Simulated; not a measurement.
# Rh2Sb2O4Br2, r2SCAN: a self-consistent calculation at fixed positions

Program: an electronic-structure code (development build), plane waves with its own PAW datasets. The cell is a known structure type with other elements put in, then strained and with its atoms displaced. It was generated, and needn't be a real material.

## Input

Lengths are in Å, energies in eV and positions fractional. Keys for the starting density, mixing and convergence are left out.

```yaml
crystal:
  lattice:
    - [5.431532, 0.004236, 0.005376]
    - [2.711137, -5.919155, 0.004151]
    - [-0.005227, 0.001302, -5.274695]
  atoms:
    - { symbol: Rh, position: [0.383918, 0.237253, 0.743386] }
    - { symbol: Rh, position: [0.626366, 0.749381, 0.254031] }
    - { symbol: Sb, position: [0.067293, 0.854538, 0.754097] }
    - { symbol: Sb, position: [0.909751, 0.16294, 0.24779] }
    - { symbol: O, position: [0.225867, 0.995833, 0.000206] }
    - { symbol: O, position: [0.78245, 0.004146, 0.516249] }
    - { symbol: O, position: [0.784619, 0.003419, 0.001601] }
    - { symbol: O, position: [0.22488, 0.997858, 0.508432] }
    - { symbol: Br, position: [0.752853, 0.51802, 0.757964] }
    - { symbol: Br, position: [0.249823, 0.495154, 0.250733] }
kpoints:
  mp_grid: { grid: [4, 3, 4], shift: [0.5, 0.5, 0.0] }
magnetization:
  spin_polarized: false
scf:
  occupations: { method: fermi_dirac, width: 0.1031 }
  lower_state_search: "off"
hamiltonian:
  pseudopotentials: { kind: paw }
  xc: r2scan
basis:
  ecutwfc: 500
```

## Result

- Free energy: -33681.2352 eV per cell, -3368.1235 eV per atom (its zero depends on the PAW datasets)
- Energy extrapolated to zero smearing: -33680.9797 eV per cell
- Valence electrons: 102
- k-points at the start of the run: 24
- Spin: not polarised

Electrons near each atom are the smooth valence density's integral over a sphere (radii in Å: Rh 1.40, Sb 1.40, O 0.95, Br 1.40). The spheres may overlap, only waves up to 11 Å⁻¹ are summed, and the values aren't ionic charges.

| Atom | Electrons |
|---|---|
| Rh 1 | 15.60 |
| Rh 2 | 15.59 |
| Sb 3 | 13.79 |
| Sb 4 | 13.41 |
| O 5 | 5.73 |
| O 6 | 5.79 |
| O 7 | 5.82 |
| O 8 | 5.71 |
| Br 9 | 6.02 |
| Br 10 | 6.02 |

Long-wave Fourier components of the smooth valence density, as its integral over the cell times exp(-iG·r), in electrons:

| h k l | d, Å | Re | Im |
|---|---|---|---|
| 0 1 0 | 5.921 | 26.5 | -0.28 |
| 0 0 1 | 5.275 | -0.21 | 0.77 |
| 1 0 0 | 4.940 | 4.33 | 2.00 |
| 1 1 0 | 4.934 | 4.33 | 0.05 |
| 0 1 -1 | 3.940 | -7.33 | -2.37 |
| 0 1 1 | 3.938 | 7.47 | 3.22 |
| 1 0 -1 | 3.608 | -17.6 | -0.06 |
| 1 1 -1 | 3.607 | 19.8 | 0.26 |
| 1 0 1 | 3.603 | 19.5 | 0.65 |
| 1 1 1 | 3.600 | -17.8 | -0.79 |
| 1 -1 0 | 3.196 | 19.9 | -0.92 |
| 1 2 0 | 3.191 | 22.1 | 0.49 |
| 0 2 0 | 2.961 | -4.16 | -1.61 |
| 1 -1 -1 | 2.734 | -35.6 | -1.26 |

This state isn't known to be the ground state.
